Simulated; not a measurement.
# Cs4Si2C4, PBE: a self-consistent calculation at fixed positions

Program: an electronic-structure code (development build), plane waves with its own PAW datasets. The cell is a known structure type with other elements put in, at an estimated volume. It was generated, and needn't be a real material.

## Input

Lengths are in Å, energies in eV and positions fractional. Keys for the starting density, mixing and convergence are left out.

```yaml
crystal:
  lattice:
    - [0.0, 0.0, 5.816901]
    - [6.631323, -3.50272, 2.90845]
    - [6.631323, 3.50272, -2.90845]
  atoms:
    - { symbol: Cs, position: [0.3364, 0.0147, 0.6875] }
    - { symbol: Cs, position: [0.6636, 0.9853, 0.3125] }
    - { symbol: Cs, position: [0.1636, 0.6875, 0.0147] }
    - { symbol: Cs, position: [0.8364, 0.3125, 0.9853] }
    - { symbol: Si, position: [0.25, 0.5, 0.5] }
    - { symbol: Si, position: [0.75, 0.5, 0.5] }
    - { symbol: C, position: [0.348, 0.7393, 0.4353] }
    - { symbol: C, position: [0.652, 0.2607, 0.5647] }
    - { symbol: C, position: [0.152, 0.4353, 0.7393] }
    - { symbol: C, position: [0.848, 0.5647, 0.2607] }
kpoints:
  mp_grid: { grid: [4, 3, 3], shift: [0.5, 0.0, 0.0] }
magnetization:
  spin_polarized: false
scf:
  occupations: { method: fermi_dirac, width: 0.0144 }
  lower_state_search: "off"
hamiltonian:
  pseudopotentials: { kind: paw }
  xc: pbe
basis:
  ecutwfc: 420
```

## Result

- Free energy: -24947.9764 eV per cell, -2494.7976 eV per atom (its zero depends on the PAW datasets)
- Energy extrapolated to zero smearing: -24947.9700 eV per cell
- Valence electrons: 60
- k-points at the start of the run: 12
- Spin: not polarised

Electrons near each atom are the smooth valence density's integral over a sphere (radii in Å: Cs 1.40, Si 1.40, C 1.06). The spheres may overlap, only waves up to 11 Å⁻¹ are summed, and the values aren't ionic charges.

| Atom | Electrons |
|---|---|
| Cs 1 | 6.71 |
| Cs 2 | 6.71 |
| Cs 3 | 6.71 |
| Cs 4 | 6.71 |
| Si 5 | 3.48 |
| Si 6 | 3.48 |
| C 7 | 3.38 |
| C 8 | 3.38 |
| C 9 | 3.38 |
| C 10 | 3.38 |

Long-wave Fourier components of the smooth valence density, as its integral over the cell times exp(-iG·r), in electrons:

| h k l | d, Å | Re | Im |
|---|---|---|---|
| 0 1 1 | 6.631 | 4.69 | 0.00 |
| 0 0 1 | 6.194 | -4.91 | 0.00 |
| 0 1 0 | 6.194 | -4.91 | 0.00 |
| 0 2 1 | 3.739 | -11.1 | 0.00 |
| 0 1 2 | 3.739 | -11.1 | 0.00 |
| 1 1 1 | 3.709 | 5.26 | 0.00 |
| 1 -1 -1 | 3.709 | -5.26 | 0.00 |
| 1 0 -2 | 3.709 | 5.26 | 0.00 |
| 1 2 0 | 3.709 | -5.26 | 0.00 |
| 0 1 -1 | 3.503 | -8.33 | 0.00 |
| 0 2 2 | 3.316 | -15.7 | 0.00 |
| 0 0 2 | 3.097 | 2.30 | 0.00 |
| 0 2 0 | 3.097 | 2.30 | 0.00 |
| 1 0 1 | 2.927 | 12.6 | 0.00 |

This state isn't known to be the ground state.
